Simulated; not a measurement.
# Te6Tm2, a composed functional +U: a self-consistent calculation at fixed positions

Program: an electronic-structure code (development build), plane waves with its own PAW datasets. The cell is a known structure type with other elements put in, then strained and with its atoms displaced. It was generated, and needn't be a real material.

## Input

Lengths are in Å, energies in eV and positions fractional. Keys for the starting density, mixing and convergence are left out.

```yaml
crystal:
  lattice:
    - [4.241961, 0.000776, 0.003108]
    - [2.118676, -12.593022, 0.005355]
    - [-0.003116, 0.001283, -4.257292]
  atoms:
    - { symbol: Te, position: [0.021202, 0.858639, 0.220767] }
    - { symbol: Te, position: [0.85855, 0.134686, 0.76237] }
    - { symbol: Tm, position: [0.068103, 0.679293, 0.742633] }
    - { symbol: Tm, position: [0.783615, 0.317062, 0.270606] }
    - { symbol: Te, position: [0.344141, 0.124275, 0.16735] }
    - { symbol: Te, position: [0.510855, 0.862942, 0.674836] }
    - { symbol: Te, position: [0.227218, 0.392017, 0.702503] }
    - { symbol: Te, position: [0.684503, 0.598968, 0.271561] }
kpoints:
  mp_grid: { grid: [4, 2, 4], shift: [0.0, 0.5, 0.5] }
magnetization:
  spin_polarized: false
scf:
  occupations: { method: fermi_dirac, width: 0.0745 }
hamiltonian:
  pseudopotentials: { kind: paw }
  xc: { exchange: rpbe, correlation: lyp }
  hubbard:
    projectors: all-electron-ortho-atomic
    sites: [{ species: Tm, l: f, u_eff: 6.71 }]
basis:
  ecutwfc: 420
```

## Result

- Free energy: -67733.4797 eV per cell, -8466.6850 eV per atom (its zero depends on the PAW datasets)
- Energy extrapolated to zero smearing: -67733.3896 eV per cell
- Valence electrons: 142
- k-points at the start of the run: 16
- Spin: not polarised

Electrons near each atom are the smooth valence density's integral over a sphere (radii in Å: Te 1.40, Tm 1.40). The spheres may overlap, only waves up to 11 Å⁻¹ are summed, and the values aren't ionic charges.

| Atom | Electrons |
|---|---|
| Te 1 | 14.20 |
| Te 2 | 14.24 |
| Tm 3 | 20.88 |
| Tm 4 | 20.87 |
| Te 5 | 14.20 |
| Te 6 | 14.18 |
| Te 7 | 14.23 |
| Te 8 | 14.22 |

Eigenvalues of the Hubbard occupation matrices (for one spin):

- Tm 3 4f: 0.26 1.00 1.00 1.00 1.00 1.00 1.00
- Tm 4 4f: 0.27 1.00 1.00 1.00 1.00 1.00 1.00

Long-wave Fourier components of the smooth valence density, as its integral over the cell times exp(-iG·r), in electrons:

| h k l | d, Å | Re | Im |
|---|---|---|---|
| 0 1 0 | 12.593 | -2.41 | 0.36 |
| 0 2 0 | 6.297 | -25.7 | -0.50 |
| 0 0 1 | 4.257 | -4.85 | 0.14 |
| 0 3 0 | 4.198 | 5.84 | -1.48 |
| 1 0 0 | 4.183 | 18.3 | 8.07 |
| 1 1 0 | 4.183 | 3.75 | 1.80 |
| 0 1 -1 | 4.034 | 24.2 | -4.74 |
| 0 1 1 | 4.032 | -8.47 | -4.06 |
| 1 -1 0 | 3.787 | -15.8 | -11.7 |
| 1 2 0 | 3.786 | -13.0 | -11.7 |
| 0 2 -1 | 3.528 | -6.75 | -10.3 |
| 0 2 1 | 3.526 | 9.01 | -13.1 |
| 1 -2 0 | 3.245 | -15.5 | -1.78 |
| 1 3 0 | 3.244 | -9.96 | -1.05 |

This state isn't known to be the ground state.
